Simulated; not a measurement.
# Rh6V2, a composed functional: a self-consistent calculation at fixed positions

Program: an electronic-structure code (development build), plane waves with its own PAW datasets. The cell is a crystal's, with a point defect. It was generated, and needn't be a real material.

## Input

Lengths are in Å, energies in eV and positions fractional. Keys for the starting density, mixing and convergence are left out.

```yaml
crystal:
  lattice:
    - [3.692476, -0.007079, -3.64445]
    - [-0.014531, 3.686307, -0.007451]
    - [3.682532, -0.021982, 3.634506]
  atoms:
    - { symbol: Rh, position: [0.248446, 0.504182, 0.745863] }
    - { symbol: Rh, position: [0.752627, 0.509277, 0.254556] }
    - { symbol: V, position: [0.99734, 0.00408, 0.499694] }
    - { symbol: Rh, position: [0.497001, 0.004186, 0.004267] }
    - { symbol: Rh, position: [0.245385, 0.511077, 0.248659] }
    - { symbol: Rh, position: [0.752735, 0.507791, 0.75103] }
    - { symbol: Rh, position: [0.991918, 0.996229, 0.003313] }
    - { symbol: V, position: [0.489135, 0.005088, 0.506395] }
kpoints:
  mp_grid: { grid: [4, 5, 4], shift: [0.0, 0.0, 0.5] }
magnetization:
  spin_polarized: false
scf:
  occupations: { method: fermi_dirac, width: 0.0257 }
  lower_state_search: "off"
hamiltonian:
  pseudopotentials: { kind: paw }
  xc: { exchange: { pbe: 0.86, rpbe: 0.14 }, correlation: pbe }
basis:
  ecutwfc: 420
```

## Result

- Free energy: -44250.2904 eV per cell, -5531.2863 eV per atom (its zero depends on the PAW datasets)
- Energy extrapolated to zero smearing: -44250.2761 eV per cell
- Valence electrons: 128
- k-points at the start of the run: 40
- Spin: not polarised

Electrons near each atom are the smooth valence density's integral over a sphere (radii in Å: Rh 1.40, V 1.40). The spheres may overlap, only waves up to 11 Å⁻¹ are summed, and the values aren't ionic charges.

| Atom | Electrons |
|---|---|
| Rh 1 | 16.81 |
| Rh 2 | 16.82 |
| V 3 | 12.79 |
| Rh 4 | 16.77 |
| Rh 5 | 16.82 |
| Rh 6 | 16.81 |
| Rh 7 | 16.81 |
| V 8 | 12.75 |

Long-wave Fourier components of the smooth valence density, as the integral over the cell of the density times exp(-iG·r), in electrons:

| h k l | d, Å | Re | Im |
|---|---|---|---|
| 1 0 0 | 5.188 | 1.05 | -0.11 |
| 0 0 1 | 5.173 | 6.16 | -0.26 |
| 1 0 1 | 3.687 | -0.02 | 0.27 |
| 0 1 0 | 3.686 | -5.66 | 1.94 |
| 1 0 -1 | 3.639 | -0.08 | 1.38 |
| 0 1 -1 | 3.014 | 4.58 | 0.66 |
| 1 -1 0 | 3.009 | -0.61 | -0.72 |
| 1 1 0 | 3.001 | -0.92 | 0.54 |
| 0 1 1 | 2.990 | 5.69 | 0.21 |
| 1 -1 1 | 2.617 | -0.05 | 0.54 |
| 1 1 1 | 2.597 | 0.01 | 0.74 |
| 1 1 -1 | 2.595 | -0.05 | 1.55 |
| 2 0 0 | 2.594 | -4.02 | 2.47 |
| 0 0 2 | 2.587 | -3.75 | -1.45 |

This state isn't known to be the ground state.
